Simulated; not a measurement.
# PbOYb3, PBE with spin-orbit coupling: a self-consistent calculation at fixed positions

Program: an electronic-structure code (development build), plane waves with its own PAW datasets. The cell is strained, with displaced atoms. It was generated, and needn't be a real material.

## Input

Lengths are in Å, energies in eV and positions fractional. Keys for the starting density, mixing and convergence are left out.

```yaml
crystal:
  lattice:
    - [5.120832, -0.013188, -0.062048]
    - [-0.013188, 4.884562, -0.001721]
    - [-0.062048, -0.001721, 4.949023]
  atoms:
    - { symbol: Pb, position: [2.8e-05, 0.99936, 0.007854] }
    - { symbol: O, position: [0.492737, 0.503203, 0.4904] }
    - { symbol: Yb, position: [0.997026, 0.490852, 0.491238], spin: 1, spin_axis: [-0.01254, -0.00035, 0.99992] }
    - { symbol: Yb, position: [0.500661, 0.008532, 0.501304], spin: 1, spin_axis: [-0.01254, -0.00035, 0.99992] }
    - { symbol: Yb, position: [0.499876, 0.493749, 0.009868], spin: 1, spin_axis: [-0.01254, -0.00035, 0.99992] }
kpoints:
  mp_grid: { grid: [4, 4, 4], shift: [0.5, 0.0, 0.5] }
magnetization:
  noncollinear: true
  spin_orbit: true
scf:
  occupations: { method: cold, width: 0.0258 }
hamiltonian:
  pseudopotentials: { kind: paw_fr }
  xc: pbe
basis:
  ecutwfc: 420
```

## Result

- Free energy: -53949.9108 eV per cell, -10789.9822 eV per atom (its zero depends on the PAW datasets)
- Energy extrapolated to zero smearing: -53949.9147 eV per cell
- Valence electrons: 92
- k-points at the start of the run: 64
- Spin: spinor wavefunctions
- Total spin moment of the cell: about (0.0, 0.0, 0.0) μB

Electrons near each atom are the smooth valence density's integral over a sphere (radii in Å: Pb 1.40, O 0.95, Yb 1.40). The spheres may overlap, only waves up to 11 Å⁻¹ are summed, and the values aren't ionic charges. The spin moments are the program's own, under a smooth weight round each atom that overlaps its neighbours', so an atom can show some of a neighbour's spin and they needn't add up to the total.

| Atom | Electrons | Spin moment (x, y, z), μB |
|---|---|---|
| Pb 1 | 12.13 | 0.00, 0.00, 0.00 |
| O 2 | 5.62 | 0.00, 0.00, 0.00 |
| Yb 3 | 22.02 | 0.01, 0.00, 0.00 |
| Yb 4 | 22.05 | -0.01, 0.00, 0.00 |
| Yb 5 | 22.05 | -0.01, 0.00, 0.01 |

Long-wave Fourier components of the smooth valence density, as its integral over the cell times exp(-iG·r), in electrons:

| h k l | d, Å | Re | Im |
|---|---|---|---|
| 1 0 0 | 5.120 | -14.8 | 0.21 |
| 0 0 1 | 4.948 | -14.8 | -3.10 |
| 0 1 0 | 4.885 | -14.7 | -2.91 |
| 1 0 -1 | 3.603 | -4.16 | -0.05 |
| 1 -1 0 | 3.543 | -4.22 | -0.60 |
| 1 1 0 | 3.525 | -4.17 | 0.55 |
| 1 0 1 | 3.515 | -4.19 | -0.35 |
| 0 1 -1 | 3.478 | -4.19 | -0.88 |
| 0 1 1 | 3.475 | -4.37 | 3.32 |
| 1 -1 -1 | 2.904 | 51.1 | 0.09 |
| 1 1 -1 | 2.895 | 50.9 | 1.72 |
| 1 -1 1 | 2.859 | 50.6 | -1.62 |
| 1 1 1 | 2.847 | 50.3 | -0.01 |
| 2 0 0 | 2.560 | 54.8 | 0.82 |

This state isn't known to be the ground state.
